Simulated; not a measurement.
# Sb4Ba2, a composed functional: a self-consistent calculation at fixed positions

Program: an electronic-structure code (development build), plane waves with its own PAW datasets. The cell is a known structure type with other elements put in, at an estimated volume. It was generated, and needn't be a real material.

## Input

Lengths are in Å, energies in eV and positions fractional. Keys for the starting density, mixing and convergence are left out.

```yaml
crystal:
  lattice:
    - [6.470859, 0.0, 0.0]
    - [0.0, 7.281906, 0.0]
    - [0.0, 0.0, 3.498117]
  atoms:
    - { symbol: Sb, position: [0.18, 0.36, 0.0] }
    - { symbol: Sb, position: [0.82, 0.64, 0.0] }
    - { symbol: Sb, position: [0.68, 0.14, 0.5] }
    - { symbol: Sb, position: [0.32, 0.86, 0.5] }
    - { symbol: Ba, position: [0.0, 0.0, 0.0] }
    - { symbol: Ba, position: [0.5, 0.5, 0.5] }
kpoints:
  mp_grid: { grid: [2, 2, 3], shift: [0, 0, 0] }
magnetization:
  spin_polarized: false
scf:
  occupations: { method: fermi_dirac }
hamiltonian:
  pseudopotentials: { kind: paw }
  xc:
    exchange: hjs_pbesol
    correlation: pbesol
    exx: { coeff: 0.173, omega: 0.262 }
basis:
  ecutwfc: 420
```

## Result

The hybrid ran on the mesh above. Its free energy and density were then corrected to a 3×3×5 mesh, by adding the change that a PBEsol run showed between the two meshes.

- Free energy: -37459.5896 eV per cell, -6243.2649 eV per atom (its zero depends on the PAW datasets)
- Valence electrons: 80
- k-points at the start of the run: 8
- Spin: not polarised

Electrons near each atom are the smooth valence density's integral over a sphere (radii in Å: Sb 1.40, Ba 1.40). The spheres may overlap, only waves up to 11 Å⁻¹ are summed, and the values aren't ionic charges.

| Atom | Electrons |
|---|---|
| Sb 1 | 13.21 |
| Sb 2 | 13.21 |
| Sb 3 | 13.21 |
| Sb 4 | 13.21 |
| Ba 5 | 7.79 |
| Ba 6 | 7.79 |

Long-wave Fourier components of the smooth valence density, as the integral over the cell of the density times exp(-iG·r), in electrons:

| h k l | d, Å | Re | Im |
|---|---|---|---|
| 1 1 0 | 4.837 | -0.21 | 0.00 |
| 1 -1 0 | 4.837 | -0.21 | 0.00 |
| 0 2 0 | 3.641 | 1.62 | 0.00 |
| 2 0 0 | 3.235 | -16.3 | 0.00 |
| 1 2 0 | 3.173 | 33.0 | 0.00 |
| 1 -2 0 | 3.173 | -33.0 | 0.00 |
| 0 1 1 | 3.153 | -16.1 | 0.00 |
| 0 1 -1 | 3.153 | -16.1 | 0.00 |
| 1 0 1 | 3.077 | 22.5 | 0.00 |
| 1 0 -1 | 3.077 | 22.5 | 0.00 |
| 2 1 0 | 2.957 | -20.8 | 0.00 |
| 2 -1 0 | 2.957 | 20.8 | 0.00 |
| 1 1 1 | 2.834 | -23.5 | 0.00 |
| 1 1 -1 | 2.834 | -23.5 | 0.00 |

This state isn't known to be the ground state.
